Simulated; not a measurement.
# Na2Sc2Se4Au2Y2O4, LDA: a self-consistent calculation at fixed positions

Program: an electronic-structure code (development build), plane waves with its own PAW datasets. The cell is a stack of two films. It was generated, and needn't be a real material.

## Input

Lengths are in Å, energies in eV and positions fractional. Keys for the starting density, mixing and convergence are left out.

```yaml
crystal:
  lattice:
    - [3.668637, 0.05433, 0.017787]
    - [1.881368, 3.25998, -0.014833]
    - [0.126534, -0.194899, 26.92556]
  atoms:
    - { symbol: Na, position: [0.090099, 0.684632, 0.17156] }
    - { symbol: Na, position: [0.738837, 0.365608, 0.453952] }
    - { symbol: Sc, position: [0.70787, 0.384946, 0.040051] }
    - { symbol: Sc, position: [0.41648, 0.021089, 0.313679] }
    - { symbol: Se, position: [0.341872, 0.040638, 0.099621] }
    - { symbol: Se, position: [0.074282, 0.746366, 0.37676] }
    - { symbol: Se, position: [0.673179, 0.388638, 0.257303] }
    - { symbol: Se, position: [0.313254, 0.067643, 0.536086] }
    - { symbol: Au, position: [0.008057, 0.899916, 0.953444] }
    - { symbol: Au, position: [0.319592, 0.226738, 0.756257] }
    - { symbol: "Y", position: [0.689864, 0.542875, 0.850612] }
    - { symbol: "Y", position: [0.694781, 0.578732, 0.645775] }
    - { symbol: O, position: [0.916975, 0.002522, 0.88479] }
    - { symbol: O, position: [0.28576, 0.321024, 0.686594] }
    - { symbol: O, position: [0.990491, 0.890843, 0.607863] }
    - { symbol: O, position: [0.324693, 0.255949, 0.828837] }
kpoints:
  mp_grid: { grid: [6, 6, 1], shift: [0.0, 0.5, 0.5] }
magnetization:
  spin_polarized: false
scf:
  occupations: { method: fermi_dirac, width: 0.1189 }
  lower_state_search: "off"
hamiltonian:
  pseudopotentials: { kind: paw }
  xc: lda
basis:
  ecutwfc: 420
```

## Result

- Free energy: -64100.5124 eV per cell, -4006.2820 eV per atom (its zero depends on the PAW datasets)
- Energy extrapolated to zero smearing: -64100.4075 eV per cell
- Valence electrons: 188
- k-points at the start of the run: 18
- Spin: not polarised

Electrons near each atom are the smooth valence density's integral over a sphere (radii in Å: Na 1.40, Sc 1.40, Se 1.40, Au 1.40, Y 1.40, O 0.95). The spheres may overlap, only waves up to 11 Å⁻¹ are summed, and the values aren't ionic charges.

| Atom | Electrons |
|---|---|
| Na 1 | 8.29 |
| Na 2 | 8.28 |
| Sc 3 | 9.45 |
| Sc 4 | 9.67 |
| Se 5 | 15.19 |
| Se 6 | 15.11 |
| Se 7 | 15.19 |
| Se 8 | 14.62 |
| Au 9 | 17.99 |
| Au 10 | 18.17 |
| Y 11 | 9.30 |
| Y 12 | 8.89 |
| O 13 | 5.80 |
| O 14 | 5.71 |
| O 15 | 5.54 |
| O 16 | 5.80 |

Long-wave Fourier components of the smooth valence density, as its integral over the cell times exp(-iG·r), in electrons:

| h k l | d, Å | Re | Im |
|---|---|---|---|
| 0 0 1 | 26.922 | 6.21 | 4.23 |
| 0 0 2 | 13.461 | -6.11 | 7.72 |
| 0 0 3 | 8.974 | 6.93 | 0.42 |
| 0 0 4 | 6.731 | -3.02 | -13.0 |
| 0 0 5 | 5.385 | -9.30 | 6.62 |
| 0 0 6 | 4.487 | -11.2 | 4.27 |
| 0 0 7 | 3.846 | -6.91 | 19.5 |
| 0 0 8 | 3.365 | 12.0 | -0.32 |
| 0 1 0 | 3.232 | 14.3 | -14.3 |
| 1 1 0 | 3.231 | 2.78 | -3.28 |
| 0 1 -1 | 3.214 | -9.00 | -2.16 |
| 1 1 1 | 3.208 | 7.34 | -15.6 |
| 1 1 -1 | 3.207 | 13.6 | 24.8 |
| 0 1 1 | 3.203 | 21.2 | 4.41 |

This state isn't known to be the ground state.
